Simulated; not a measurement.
# Pd5Sr, a composed functional: a self-consistent calculation at fixed positions

Program: an electronic-structure code (development build), plane waves with its own PAW datasets. The cell is a slab in vacuum. It was generated, and needn't be a real material.

## Input

Lengths are in Å, energies in eV and positions fractional. Keys for the starting density, mixing and convergence are left out.

```yaml
crystal:
  lattice:
    - [5.364333, 0.0, 0.0]
    - [2.702772, -6.401456, 0.0]
    - [0.0, 0.0, 19.13631708]
  atoms:
    - { symbol: Pd, position: [0.214858, 0.575292, 0.49604426] }
    - { symbol: Pd, position: [0.621063, 0.747905, 0.4441816] }
    - { symbol: Pd, position: [0.298424, 0.901236, 0.5558184] }
    - { symbol: Pd, position: [0.770907, 0.890795, 0.55391022] }
    - { symbol: Pd, position: [0.404945, 0.167221, 0.47257117] }
    - { symbol: Sr, position: [0.798854, 0.381864, 0.55268732] }
kpoints:
  mp_grid: { grid: [4, 3, 1], shift: [0.5, 0.0, 0.0] }
magnetization:
  spin_polarized: false
scf:
  occupations: { method: fermi_dirac, width: 0.0192 }
  lower_state_search: "off"
hamiltonian:
  pseudopotentials: { kind: paw }
  xc: { exchange: { b88: 0.65, rpbe: 0.35 }, correlation: lyp }
efield:
  axis: 3
  dipole_correction: true
  amplitude: -0.282
basis:
  ecutwfc: 420
```

## Result

- Free energy: -38473.5214 eV per cell, -6412.2536 eV per atom (its zero depends on the PAW datasets)
- Energy extrapolated to zero smearing: -38473.5148 eV per cell
- Valence electrons: 100
- k-points at the start of the run: 6
- Spin: not polarised

Electrons near each atom are the smooth valence density's integral over a sphere (radii in Å: Pd 1.40, Sr 1.40). The spheres may overlap, only waves up to 11 Å⁻¹ are summed, and the values aren't ionic charges.

| Atom | Electrons |
|---|---|
| Pd 1 | 17.14 |
| Pd 2 | 17.10 |
| Pd 3 | 17.22 |
| Pd 4 | 17.23 |
| Pd 5 | 17.14 |
| Sr 6 | 7.98 |

Long-wave Fourier components of the smooth valence density, as its integral over the cell times exp(-iG·r), in electrons:

| h k l | d, Å | Re | Im |
|---|---|---|---|
| 0 0 1 | 19.136 | -94.7 | 5.60 |
| 0 0 2 | 9.568 | 80.2 | -9.71 |
| 0 1 0 | 6.402 | 13.5 | 24.0 |
| 0 0 3 | 6.379 | -59.5 | 11.4 |
| 0 1 1 | 6.071 | -13.7 | -16.2 |
| 0 1 -1 | 6.071 | -10.3 | -28.0 |
| 0 1 2 | 5.321 | 11.2 | 6.24 |
| 0 1 -2 | 5.321 | 4.75 | 27.6 |
| 1 1 0 | 4.953 | -20.5 | 2.49 |
| 1 0 0 | 4.942 | -20.7 | -5.82 |
| 1 1 1 | 4.795 | 19.8 | 2.04 |
| 1 1 -1 | 4.795 | 19.1 | -9.07 |
| 1 0 1 | 4.785 | 19.2 | 12.1 |
| 1 0 -1 | 4.785 | 19.9 | 1.11 |

This state isn't known to be the ground state.
